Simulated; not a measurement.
# Pr2Co2SiC, PBE: a self-consistent calculation at fixed positions

Program: an electronic-structure code (development build), plane waves with its own PAW datasets. The cell is strained, with displaced atoms. It was generated, and needn't be a real material.

## Input

Lengths are in Å, energies in eV and positions fractional. Keys for the starting density, mixing and convergence are left out.

```yaml
crystal:
  lattice:
    - [-2.124628, 3.24881, 4.581358]
    - [4.135674, -0.041898, -0.022115]
    - [2.06071, 3.097889, -4.507298]
  atoms:
    - { symbol: Pr, position: [0.314452, 0.809492, 0.686455] }
    - { symbol: Pr, position: [0.694111, 0.193658, 0.31081] }
    - { symbol: Co, position: [0.799995, 0.508889, 0.78984] }
    - { symbol: Co, position: [0.208584, 0.493719, 0.212398] }
    - { symbol: Si, position: [0.009401, 0.00255, 0.002905] }
    - { symbol: C, position: [0.496133, 0.489381, 0.49768] }
kpoints:
  mp_grid: { grid: [4, 5, 4], shift: [0.0, 0.0, 0.0] }
magnetization:
  spin_polarized: false
scf:
  occupations: { method: fermi_dirac }
  lower_state_search: "off"
hamiltonian:
  pseudopotentials: { kind: paw }
  xc: pbe
basis:
  ecutwfc: 420
```

## Result

- Free energy: -25009.3603 eV per cell, -4168.2267 eV per atom (its zero depends on the PAW datasets)
- Energy extrapolated to zero smearing: -25008.8602 eV per cell
- Valence electrons: 68
- k-points at the start of the run: 42
- Spin: not polarised

Electrons near each atom are the smooth valence density's integral over a sphere (radii in Å: Pr 1.40, Co 1.39, Si 1.40, C 1.06). The spheres may overlap, only waves up to 11 Å⁻¹ are summed, and the values aren't ionic charges.

| Atom | Electrons |
|---|---|
| Pr 1 | 10.39 |
| Pr 2 | 10.38 |
| Co 3 | 16.90 |
| Co 4 | 17.04 |
| Si 5 | 3.28 |
| C 6 | 3.82 |

Long-wave Fourier components of the smooth valence density, as its integral over the cell times exp(-iG·r), in electrons:

| h k l | d, Å | Re | Im |
|---|---|---|---|
| 1 0 0 | 5.256 | 0.92 | -0.29 |
| 0 0 1 | 5.141 | -0.58 | -0.21 |
| 1 0 -1 | 4.532 | 22.8 | -0.21 |
| 1 -1 -1 | 3.777 | -23.2 | 0.30 |
| 0 1 0 | 3.747 | -23.7 | -0.05 |
| 1 -1 0 | 3.496 | -15.7 | 0.16 |
| 0 1 1 | 3.433 | -16.8 | 0.31 |
| 1 0 1 | 3.172 | -6.53 | 0.54 |
| 2 -1 -1 | 2.798 | 3.37 | -0.25 |
| 2 0 -1 | 2.753 | 15.3 | -1.06 |
| 1 1 0 | 2.742 | 2.19 | 0.15 |
| 0 1 -1 | 2.740 | 5.33 | -0.01 |
| 1 -1 -2 | 2.731 | 3.81 | -0.36 |
| 1 0 -2 | 2.703 | 12.0 | -0.46 |

This state isn't known to be the ground state.
